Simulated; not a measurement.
# RbGdS2, PBE with spin-orbit coupling: a self-consistent calculation at fixed positions

Program: an electronic-structure code (development build), plane waves with its own PAW datasets. The cell matches entry 4004090 of the Crystallography Open Database, at 0.969 times its volume per atom.

## Input

Lengths are in Å, energies in eV and positions fractional. Keys for the starting density, mixing and convergence are left out.

```yaml
crystal:
  lattice:
    - [2.02700427, 1.17029853, 7.54414568]
    - [-2.02700427, 1.17029853, 7.54414568]
    - [0.0, -2.34058716, 7.54414568]
  atoms:
    - { symbol: Rb, position: [0.0, 0.0, 0.0] }
    - { symbol: Gd, position: [0.5, 0.5, 0.5], spin: 7, spin_axis: [0.0, -0.29632, 0.95509] }
    - { symbol: S, position: [0.2324, 0.2324, 0.2324] }
    - { symbol: S, position: [0.7676, 0.7676, 0.7676] }
kpoints:
  mp_grid: { grid: [5, 5, 5], shift: [0.5, 0.5, 0.5] }
magnetization:
  noncollinear: true
  spin_orbit: true
scf:
  occupations: { method: fermi_dirac }
hamiltonian:
  pseudopotentials: { kind: paw_fr }
  xc: pbe
basis:
  ecutwfc: 420
```

## Result

- Free energy: -14421.7666 eV per cell, -3605.4417 eV per atom (its zero depends on the PAW datasets)
- Energy extrapolated to zero smearing: -14421.7666 eV per cell
- Valence electrons: 39
- k-points at the start of the run: 39
- Spin: spinor wavefunctions
- Total spin moment of the cell: about (0.0, -0.1, 7.0) μB

Electrons near each atom are the smooth valence density's integral over a sphere (radii in Å: Rb 1.40, Gd 1.40, S 1.32). The spheres may overlap, only waves up to 11 Å⁻¹ are summed, and the values aren't ionic charges. The spin moments are the program's own, under a smooth weight round each atom that overlaps its neighbours', so an atom can show some of a neighbour's spin and they needn't add up to the total.

| Atom | Electrons | Spin moment (x, y, z), μB |
|---|---|---|
| Rb 1 | 7.49 | 0.00, 0.00, 0.00 |
| Gd 2 | 15.68 | 0.00, -0.12, 6.59 |
| S 3 | 5.40 | 0.00, 0.00, 0.01 |
| S 4 | 5.40 | 0.00, 0.00, 0.01 |

Long-wave Fourier components of the smooth valence density, as its integral over the cell times exp(-iG·r), in electrons:

| h k l | d, Å | Re | Im |
|---|---|---|---|
| 1 1 1 | 7.544 | -11.9 | 0.00 |
| 2 2 2 | 3.772 | 11.7 | 0.00 |
| 0 0 1 | 3.469 | -5.89 | 0.00 |
| 0 1 0 | 3.469 | -5.89 | 0.00 |
| 1 0 0 | 3.469 | -5.89 | 0.00 |
| 1 1 0 | 3.353 | 9.83 | 0.00 |
| 0 1 1 | 3.353 | 9.83 | 0.00 |
| 1 0 1 | 3.353 | 9.83 | 0.00 |
| 1 1 2 | 2.983 | 19.4 | 0.00 |
| 1 2 1 | 2.983 | 19.4 | 0.00 |
| 2 1 1 | 2.983 | 19.4 | 0.00 |
| 2 2 1 | 2.774 | -3.52 | 0.00 |
| 1 2 2 | 2.774 | -3.52 | 0.00 |
| 2 1 2 | 2.774 | -3.52 | 0.00 |

This state isn't known to be the ground state.
